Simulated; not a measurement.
# Bi2O9PbNb2, a composed functional: a self-consistent calculation at fixed positions

Program: an electronic-structure code (development build), plane waves with its own PAW datasets. The cell is strained, with displaced atoms. It was generated, and needn't be a real material.

## Input

Lengths are in Å, energies in eV and positions fractional. Keys for the starting density, mixing and convergence are left out.

```yaml
crystal:
  lattice:
    - [-2.874831, 2.850466, -0.019997]
    - [2.958631, -0.009137, 13.182613]
    - [2.858719, 2.834386, 0.019523]
  atoms:
    - { symbol: Bi, position: [0.189799, 0.393647, 0.753124] }
    - { symbol: Bi, position: [0.811429, 0.591214, 0.261121] }
    - { symbol: O, position: [0.245939, 0.497502, 0.261076] }
    - { symbol: O, position: [0.509774, 0.995818, 0.461436] }
    - { symbol: Pb, position: [0.013896, 0.011666, 0.019911] }
    - { symbol: O, position: [0.062876, 0.178163, 0.414363] }
    - { symbol: O, position: [0.411687, 0.827506, 0.09511] }
    - { symbol: Nb, position: [0.423527, 0.835049, 0.6143] }
    - { symbol: Nb, position: [0.6349, 0.175807, 0.414469] }
    - { symbol: O, position: [0.317738, 0.656174, 0.645296] }
    - { symbol: O, position: [0.660905, 0.338031, 0.298396] }
    - { symbol: O, position: [0.934433, 0.842985, 0.499415] }
    - { symbol: O, position: [0.58055, 0.170187, 0.93728] }
    - { symbol: O, position: [0.746307, 0.513622, 0.682127] }
kpoints:
  mp_grid: { grid: [5, 2, 5], shift: [0.5, 0.5, 0.5] }
magnetization:
  spin_polarized: false
scf:
  occupations: { method: fermi_dirac }
  lower_state_search: "off"
hamiltonian:
  pseudopotentials: { kind: paw }
  xc: { exchange: r2scan, correlation: pbesol }
basis:
  ecutwfc: 500
```

## Result

- Free energy: -51058.6619 eV per cell, -3647.0473 eV per atom (its zero depends on the PAW datasets)
- Energy extrapolated to zero smearing: -51058.6445 eV per cell
- Valence electrons: 124
- k-points at the start of the run: 25
- Spin: not polarised

Electrons near each atom are the smooth valence density's integral over a sphere (radii in Å: Bi 1.40, O 0.95, Pb 1.40, Nb 1.40). The spheres may overlap, only waves up to 11 Å⁻¹ are summed, and the values aren't ionic charges.

| Atom | Electrons |
|---|---|
| Bi 1 | 12.39 |
| Bi 2 | 12.90 |
| O 3 | 5.65 |
| O 4 | 5.65 |
| Pb 5 | 11.69 |
| O 6 | 5.86 |
| O 7 | 5.73 |
| Nb 8 | 11.34 |
| Nb 9 | 11.93 |
| O 10 | 5.48 |
| O 11 | 5.54 |
| O 12 | 5.70 |
| O 13 | 5.76 |
| O 14 | 5.81 |

Long-wave Fourier components of the smooth valence density, as its integral over the cell times exp(-iG·r), in electrons:

| h k l | d, Å | Re | Im |
|---|---|---|---|
| 0 1 0 | 13.162 | 0.96 | -2.29 |
| 0 2 0 | 6.581 | 8.30 | -0.21 |
| 0 3 0 | 4.387 | -17.6 | 4.57 |
| 1 -1 0 | 4.007 | -11.7 | 2.60 |
| 1 0 0 | 3.995 | -5.80 | 1.54 |
| 0 1 1 | 3.985 | -0.67 | -4.26 |
| 0 0 1 | 3.973 | -17.4 | -6.10 |
| 1 -2 0 | 3.690 | -3.59 | 2.65 |
| 0 2 1 | 3.672 | -4.84 | -2.22 |
| 1 1 0 | 3.662 | 1.52 | -1.60 |
| 0 1 -1 | 3.645 | 5.84 | -0.71 |
| 0 4 0 | 3.291 | -11.9 | -4.17 |
| 1 -3 0 | 3.225 | 27.1 | -3.38 |
| 0 3 1 | 3.213 | 26.5 | -4.73 |

This state isn't known to be the ground state.
